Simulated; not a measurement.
# Lu2As2O8, r2SCAN with spin-orbit coupling: a self-consistent calculation at fixed positions

Program: an electronic-structure code (development build), plane waves with its own PAW datasets. The cell matches entry 9011135 of the Crystallography Open Database, at 0.979 times its volume per atom.

## Input

Lengths are in Å, energies in eV and positions fractional. Keys for the starting density, mixing and convergence are left out.

```yaml
crystal:
  lattice:
    - [-3.4504, 3.4504, 3.091904]
    - [3.4504, -3.4504, 3.091904]
    - [3.4504, 3.4504, -3.091904]
  atoms:
    - { symbol: Lu, position: [0.875, 0.125, 0.75] }
    - { symbol: Lu, position: [0.125, 0.875, 0.25] }
    - { symbol: As, position: [0.625, 0.375, 0.25] }
    - { symbol: As, position: [0.375, 0.625, 0.75] }
    - { symbol: O, position: [0.6322, 0.1989, 0.4333] }
    - { symbol: O, position: [0.1989, 0.2656, 0.5667] }
    - { symbol: O, position: [0.2656, 0.1989, 0.0667] }
    - { symbol: O, position: [0.1989, 0.6322, 0.9333] }
    - { symbol: O, position: [0.3678, 0.8011, 0.5667] }
    - { symbol: O, position: [0.8011, 0.3678, 0.0667] }
    - { symbol: O, position: [0.7344, 0.8011, 0.9333] }
    - { symbol: O, position: [0.8011, 0.7344, 0.4333] }
kpoints:
  mp_grid: { grid: [4, 4, 4], shift: [0.0, 0.0, 0.0] }
magnetization:
  noncollinear: true
  spin_orbit: true
scf:
  occupations: { method: gaussian, width: 0.1514 }
hamiltonian:
  pseudopotentials: { kind: paw_fr }
  xc: r2scan
basis:
  ecutwfc: 500
```

## Result

- Free energy: -43719.4433 eV per cell, -3643.2869 eV per atom (its zero depends on the PAW datasets)
- Energy extrapolated to zero smearing: -43719.4433 eV per cell
- Valence electrons: 128
- k-points at the start of the run: 13
- Spin: spinor wavefunctions, with every site's spin moment under 0.01 μB

Electrons near each atom are the smooth valence density's integral over a sphere (radii in Å: Lu 1.40, As 1.40, O 0.95). The spheres may overlap, only waves up to 11 Å⁻¹ are summed, and the values aren't ionic charges.

| Atom | Electrons |
|---|---|
| Lu 1 | 22.97 |
| Lu 2 | 22.97 |
| As 3 | 17.13 |
| As 4 | 17.13 |
| O 5 | 5.88 |
| O 6 | 5.88 |
| O 7 | 5.88 |
| O 8 | 5.88 |
| O 9 | 5.88 |
| O 10 | 5.88 |
| O 11 | 5.88 |
| O 12 | 5.88 |

Long-wave Fourier components of the smooth valence density, as its integral over the cell times exp(-iG·r), in electrons:

| h k l | d, Å | Re | Im |
|---|---|---|---|
| 0 1 0 | 4.605 | 10.7 | 0.00 |
| 0 1 -1 | 4.605 | -10.7 | 0.00 |
| 1 0 0 | 4.605 | 10.7 | 0.00 |
| 1 0 -1 | 4.605 | 10.7 | 0.00 |
| 1 -1 1 | 3.450 | -64.4 | 0.00 |
| 1 -1 -1 | 3.450 | 64.4 | 0.00 |
| 0 1 1 | 2.761 | -0.17 | 0.00 |
| 0 1 -2 | 2.761 | 0.17 | 0.00 |
| 1 0 1 | 2.761 | 0.17 | 0.00 |
| 1 0 -2 | 2.761 | 0.17 | 0.00 |
| 1 -2 0 | 2.761 | 0.17 | 0.00 |
| 1 -2 1 | 2.761 | 0.17 | 0.00 |
| 2 -1 0 | 2.761 | 0.17 | 0.00 |
| 2 -1 -1 | 2.761 | -0.17 | 0.00 |

This state isn't known to be the ground state.
